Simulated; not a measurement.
# CdSb2Te4, PBE: a self-consistent calculation at fixed positions

Program: an electronic-structure code (development build), plane waves with its own PAW datasets. The cell is a known structure type with other elements put in, then strained and with its atoms displaced. It was generated, and needn't be a real material.

## Input

Lengths are in Å, energies in eV and positions fractional. Keys for the starting density, mixing and convergence are left out.

```yaml
crystal:
  lattice:
    - [0.014267, 6.383126, 0.042408]
    - [6.440915, 0.014267, 0.075354]
    - [3.154562, 3.157597, -6.121726]
  atoms:
    - { symbol: Cd, position: [0.009355, 0.006898, 0.008608] }
    - { symbol: Sb, position: [0.718505, 0.29209, 0.537929] }
    - { symbol: Sb, position: [0.482881, 0.55272, 0.949998] }
    - { symbol: Te, position: [0.38789, 0.375996, 0.753965] }
    - { symbol: Te, position: [0.575793, 0.093275, 0.291772] }
    - { symbol: Te, position: [0.917051, 0.87199, 0.724697] }
    - { symbol: Te, position: [0.12656, 0.549574, 0.294528] }
kpoints:
  mp_grid: { grid: [3, 3, 3], shift: [0.5, 0.0, 0.5] }
magnetization:
  spin_polarized: false
scf:
  occupations: { method: fermi_dirac }
  lower_state_search: "off"
hamiltonian:
  pseudopotentials: { kind: paw }
  xc: pbe
basis:
  ecutwfc: 420
```

## Result

- Free energy: -49138.5471 eV per cell, -7019.7924 eV per atom (its zero depends on the PAW datasets)
- Energy extrapolated to zero smearing: -49138.4892 eV per cell
- Valence electrons: 114
- k-points at the start of the run: 14
- Spin: not polarised

Electrons near each atom are the smooth valence density's integral over a sphere (radii in Å: Cd 1.40, Sb 1.40, Te 1.40). The spheres may overlap, only waves up to 11 Å⁻¹ are summed, and the values aren't ionic charges.

| Atom | Electrons |
|---|---|
| Cd 1 | 18.65 |
| Sb 2 | 13.42 |
| Sb 3 | 13.25 |
| Te 4 | 14.56 |
| Te 5 | 14.00 |
| Te 6 | 14.06 |
| Te 7 | 14.24 |

Long-wave Fourier components of the smooth valence density, as its integral over the cell times exp(-iG·r), in electrons:

| h k l | d, Å | Re | Im |
|---|---|---|---|
| 0 0 1 | 6.179 | 8.33 | 6.75 |
| 0 1 0 | 5.766 | 0.69 | -11.8 |
| 1 0 0 | 5.702 | 1.55 | 4.49 |
| 0 1 1 | 5.657 | 6.42 | 9.63 |
| 1 0 1 | 5.641 | 2.71 | -15.9 |
| 1 1 1 | 4.543 | 16.3 | 9.64 |
| 1 -1 0 | 4.524 | 17.4 | -0.45 |
| 1 1 0 | 3.706 | 28.7 | 36.7 |
| 1 -1 1 | 3.663 | 44.1 | 48.6 |
| 1 -1 -1 | 3.638 | 29.4 | -33.2 |
| 1 1 2 | 3.615 | 30.7 | -47.6 |
| 0 1 -1 | 3.508 | 8.84 | 14.3 |
| 1 0 -1 | 3.482 | 8.87 | -9.93 |
| 1 0 2 | 3.440 | 14.6 | 0.41 |

This state isn't known to be the ground state.
